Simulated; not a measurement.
# InNb2F6, r2SCAN: a self-consistent calculation at fixed positions

Program: an electronic-structure code (development build), plane waves with its own PAW datasets. The cell is a known structure type with other elements put in, at an estimated volume. It was generated, and needn't be a real material.

## Input

Lengths are in Å, energies in eV and positions fractional. Keys for the starting density, mixing and convergence are left out.

```yaml
crystal:
  lattice:
    - [0.0, 3.93117109, 3.93117109]
    - [3.93117109, 0.0, 3.93117109]
    - [3.93117109, 3.93117109, 0.0]
  atoms:
    - { symbol: In, position: [0.0, 0.0, 0.0] }
    - { symbol: Nb, position: [0.25, 0.25, 0.25] }
    - { symbol: Nb, position: [0.75, 0.75, 0.75] }
    - { symbol: F, position: [0.8, 0.2, 0.2] }
    - { symbol: F, position: [0.2, 0.8, 0.2] }
    - { symbol: F, position: [0.2, 0.8, 0.8] }
    - { symbol: F, position: [0.8, 0.2, 0.8] }
    - { symbol: F, position: [0.2, 0.2, 0.8] }
    - { symbol: F, position: [0.8, 0.8, 0.2] }
kpoints:
  mp_grid: { grid: [4, 4, 4], shift: [0.0, 0.0, 0.0] }
magnetization:
  spin_polarized: false
scf:
  occupations: { method: fermi_dirac, width: 0.0392 }
  lower_state_search: "off"
hamiltonian:
  pseudopotentials: { kind: paw }
  xc: r2scan
basis:
  ecutwfc: 500
```

## Result

- Free energy: -19561.3699 eV per cell, -2173.4855 eV per atom (its zero depends on the PAW datasets)
- Energy extrapolated to zero smearing: -19561.3469 eV per cell
- Valence electrons: 81
- k-points at the start of the run: 8
- Spin: not polarised

Electrons near each atom are the smooth valence density's integral over a sphere (radii in Å: In 1.40, Nb 1.40, F 0.96). The spheres may overlap, only waves up to 11 Å⁻¹ are summed, and the values aren't ionic charges.

| Atom | Electrons |
|---|---|
| In 1 | 20.64 |
| Nb 2 | 10.86 |
| Nb 3 | 10.86 |
| F 4 | 7.12 |
| F 5 | 7.12 |
| F 6 | 7.12 |
| F 7 | 7.12 |
| F 8 | 7.12 |
| F 9 | 7.12 |

Long-wave Fourier components of the smooth valence density, as its integral over the cell times exp(-iG·r), in electrons:

| h k l | d, Å | Re | Im |
|---|---|---|---|
| 0 0 1 | 4.539 | 21.5 | 0.00 |
| 0 1 0 | 4.539 | 21.5 | 0.00 |
| 1 0 0 | 4.539 | 21.5 | 0.00 |
| 1 1 1 | 4.539 | 21.5 | 0.00 |
| 0 1 1 | 3.931 | 6.65 | 0.00 |
| 1 0 1 | 3.931 | 6.65 | 0.00 |
| 1 1 0 | 3.931 | 6.65 | 0.00 |
| 0 1 -1 | 2.780 | 13.0 | 0.00 |
| 1 0 -1 | 2.780 | 13.0 | 0.00 |
| 1 1 2 | 2.780 | 13.0 | 0.00 |
| 1 2 1 | 2.780 | 13.0 | 0.00 |
| 1 -1 0 | 2.780 | 13.0 | 0.00 |
| 2 1 1 | 2.780 | 13.0 | 0.00 |
| 0 1 2 | 2.371 | 4.30 | 0.00 |

This state isn't known to be the ground state.
